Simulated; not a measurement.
# S3Gd2, PBEsol with spin-orbit coupling: a self-consistent calculation at fixed positions

Program: an electronic-structure code (development build), plane waves with its own PAW datasets. The cell is a crystal's, with a point defect. It was generated, and needn't be a real material.

## Input

Lengths are in Å, energies in eV and positions fractional. Keys for the starting density, mixing and convergence are left out.

```yaml
crystal:
  lattice:
    - [4.228092, -0.02142, 0.041166]
    - [-0.02142, 3.909585, -0.102066]
    - [0.083989, -0.20824, 8.079325]
  atoms:
    - { symbol: S, position: [0.00769, 0.997567, 0.99873] }
    - { symbol: S, position: [0.494539, 0.010036, 0.630897] }
    - { symbol: S, position: [0.983502, 0.497794, 0.370915] }
    - { symbol: Gd, position: [0.49851, 0.995825, 0.270653], spin: 7, spin_axis: [0.01039, -0.02576, 0.99961] }
    - { symbol: Gd, position: [0.005526, 0.497896, 0.734727], spin: -7, spin_axis: [0.01039, -0.02576, 0.99961] }
kpoints:
  mp_grid: { grid: [4, 5, 3], shift: [0.0, 0.0, 0.5] }
magnetization:
  noncollinear: true
  spin_orbit: true
scf:
  occupations: { method: fermi_dirac, width: 0.137 }
hamiltonian:
  pseudopotentials: { kind: paw_fr }
  xc: pbesol
basis:
  ecutwfc: 420
```

## Result

- Free energy: -21140.0215 eV per cell, -4228.0043 eV per atom (its zero depends on the PAW datasets)
- Energy extrapolated to zero smearing: -21139.9971 eV per cell
- Valence electrons: 54
- k-points at the start of the run: 60
- Spin: spinor wavefunctions
- Total spin moment of the cell: about (0.0, 0.0, 0.0) μB

Electrons near each atom are the smooth valence density's integral over a sphere (radii in Å: S 1.32, Gd 1.40). The spheres may overlap, only waves up to 11 Å⁻¹ are summed, and the values aren't ionic charges. The spin moments are the program's own, under a smooth weight round each atom that overlaps its neighbours', so an atom can show some of a neighbour's spin and they needn't add up to the total.

| Atom | Electrons | Spin moment (x, y, z), μB |
|---|---|---|
| S 1 | 5.24 | 0.00, 0.00, 0.00 |
| S 2 | 5.28 | 0.01, 0.00, 0.00 |
| S 3 | 5.27 | -0.01, 0.00, 0.00 |
| Gd 4 | 15.52 | 6.48, -0.04, 1.11 |
| Gd 5 | 15.55 | -6.50, 0.05, -1.08 |

Long-wave Fourier components of the smooth valence density, as its integral over the cell times exp(-iG·r), in electrons:

| h k l | d, Å | Re | Im |
|---|---|---|---|
| 0 0 1 | 8.070 | -5.65 | 0.17 |
| 1 0 0 | 4.227 | 4.20 | -0.50 |
| 0 0 2 | 4.035 | -21.3 | 0.93 |
| 0 1 0 | 3.905 | 3.91 | -0.09 |
| 1 0 1 | 3.775 | 4.82 | 18.7 |
| 1 0 -1 | 3.715 | 3.37 | -19.1 |
| 0 1 -1 | 3.589 | 2.55 | 18.7 |
| 0 1 1 | 3.446 | 3.54 | -17.9 |
| 1 0 2 | 2.948 | 2.01 | 0.86 |
| 1 0 -2 | 2.890 | 2.71 | -0.12 |
| 1 -1 0 | 2.883 | -22.6 | 0.01 |
| 0 1 -2 | 2.882 | 2.73 | 0.25 |
| 1 1 0 | 2.855 | -22.4 | -0.41 |
| 1 -1 1 | 2.760 | 7.15 | 0.07 |

This state isn't known to be the ground state.
